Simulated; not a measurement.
# Co2P2, r2SCAN +U: a self-consistent calculation at fixed positions

Program: an electronic-structure code (development build), plane waves with its own PAW datasets. The cell is a known structure type with other elements put in, at an estimated volume. It was generated, and needn't be a real material.

## Input

Lengths are in Å, energies in eV and positions fractional. Keys for the starting density, mixing and convergence are left out.

```yaml
crystal:
  lattice:
    - [2.58844329, 2.58844329, 0.0]
    - [-2.58844329, 2.58844329, 0.0]
    - [0.0, 0.0, 5.17688659]
  atoms:
    - { symbol: Co, position: [0.0, 0.0, 0.0], spin: 4.0 }
    - { symbol: Co, position: [0.5, 0.5, 0.5], spin: 4.0 }
    - { symbol: P, position: [0.5, 0.0, 0.25] }
    - { symbol: P, position: [0.0, 0.5, 0.75] }
kpoints:
  mp_grid: { grid: [5, 5, 4], shift: [0.0, 0.0, 0.0] }
magnetization:
  spin_polarized: true
scf:
  occupations: { method: gaussian, width: 0.0159 }
  lower_state_search: "off"
hamiltonian:
  pseudopotentials: { kind: paw }
  xc: r2scan
  hubbard:
    projectors: all-electron-ortho-atomic
    sites: [{ species: Co, l: d, u_eff: 2.05 }]
basis:
  ecutwfc: 500
```

## Result

- Free energy: -11778.6988 eV per cell, -2944.6747 eV per atom (its zero depends on the PAW datasets)
- Energy extrapolated to zero smearing: -11778.6985 eV per cell
- Valence electrons: 44
- k-points at the start of the run: 18
- Spin: collinear
- Total spin moment of the cell: about 3.4 μB

Electrons near each atom are the smooth valence density's integral over a sphere (radii in Å: Co 1.39, P 1.39). The spheres may overlap, only waves up to 11 Å⁻¹ are summed, and the values aren't ionic charges. The spin moments are the program's own, from other spheres that don't overlap.

| Atom | Electrons | Spin moment, μB |
|---|---|---|
| Co 1 | 16.79 | 1.80 |
| Co 2 | 16.79 | 1.80 |
| P 3 | 4.86 | -0.16 |
| P 4 | 4.86 | -0.16 |

Long-wave Fourier components of the smooth valence density, as its integral over the cell times exp(-iG·r), in electrons:

| h k l | d, Å | Re | Im |
|---|---|---|---|
| 0 1 1 | 2.989 | 25.0 | -3.53 |
| 0 1 -1 | 2.989 | 25.0 | 3.53 |
| 1 0 1 | 2.989 | 25.0 | 3.53 |
| 1 0 -1 | 2.989 | 25.0 | -3.53 |
| 0 0 2 | 2.588 | 20.7 | 0.00 |
| 1 1 0 | 2.588 | 20.7 | 0.00 |
| 1 -1 0 | 2.588 | 20.7 | 0.00 |
| 1 1 2 | 1.830 | 17.8 | 0.00 |
| 1 1 -2 | 1.830 | 17.8 | 0.00 |
| 1 -1 2 | 1.830 | 17.8 | 0.00 |
| 1 -1 -2 | 1.830 | 17.8 | 0.00 |
| 0 2 0 | 1.830 | 17.8 | 0.00 |
| 2 0 0 | 1.830 | 17.8 | 0.00 |
| 0 1 3 | 1.561 | 14.8 | -0.43 |

A later search on this cell and these settings reached a state 3.0 meV per atom lower, so the state above isn't the ground state.
